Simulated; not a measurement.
# SH2, CAM-B3LYP: a self-consistent calculation at fixed positions

Program: an electronic-structure code (development build), plane waves with its own PAW datasets. The system is an isolated atom, molecule or cluster in a periodic box.

## Input

Lengths are in Å, energies in eV and positions fractional. Keys for the starting density, mixing and convergence are left out.

```yaml
crystal:
  lattice:
    - [10.508083, 0.0, 0.0]
    - [0.0, 10.649914, 0.0]
    - [0.0, 0.0, 11.810935]
  atoms:
    - { symbol: S, position: [0.465098339, 0.458904372, 0.51799949] }
    - { symbol: H, position: [0.534901661, 0.541095628, 0.586206153] }
    - { symbol: H, position: [0.506749329, 0.500050001, 0.413793847] }
kpoints:
  mp_grid: { grid: [1, 1, 1], shift: [0, 0, 0] }
magnetization:
  spin_polarized: false
scf:
  occupations: { method: fermi_dirac }
hamiltonian:
  pseudopotentials: { kind: paw }
  xc: cam_b3lyp
basis:
  ecutwfc: 420
```

## Result

- Free energy: -939.0643 eV per cell, -313.0214 eV per atom (its zero depends on the PAW datasets)
- Valence electrons: 8
- k-points at the start of the run: 1
- Spin: not polarised

Electrons near each atom are the smooth valence density's integral over a sphere (radii in Å: S 1.32, H 0.66). The spheres may overlap, only waves up to 11 Å⁻¹ are summed, and the values aren't ionic charges.

| Atom | Electrons |
|---|---|
| S 1 | 5.52 |
| H 2 | 0.71 |
| H 3 | 0.72 |

Long-wave Fourier components of the smooth valence density, as its integral over the cell times exp(-iG·r), in electrons:

| h k l | d, Å | Re | Im |
|---|---|---|---|
| 0 0 1 | 11.811 | -7.36 | 0.67 |
| 0 1 0 | 10.650 | -7.27 | -1.26 |
| 1 0 0 | 10.508 | -7.31 | -1.03 |
| 0 1 1 | 7.909 | 6.75 | 0.62 |
| 0 1 -1 | 7.909 | 6.62 | 1.79 |
| 1 0 1 | 7.851 | 6.78 | 0.40 |
| 1 0 -1 | 7.851 | 6.65 | 1.59 |
| 1 1 0 | 7.480 | 6.37 | 2.07 |
| 1 -1 0 | 7.480 | 6.93 | -0.21 |
| 1 1 1 | 6.319 | -5.96 | -1.52 |
| 1 1 -1 | 6.319 | -5.74 | -2.45 |
| 1 -1 1 | 6.319 | -6.37 | 0.76 |
| 1 -1 -1 | 6.319 | -6.37 | -0.37 |
| 0 0 2 | 5.905 | 5.70 | -1.13 |

This state isn't known to be the ground state.
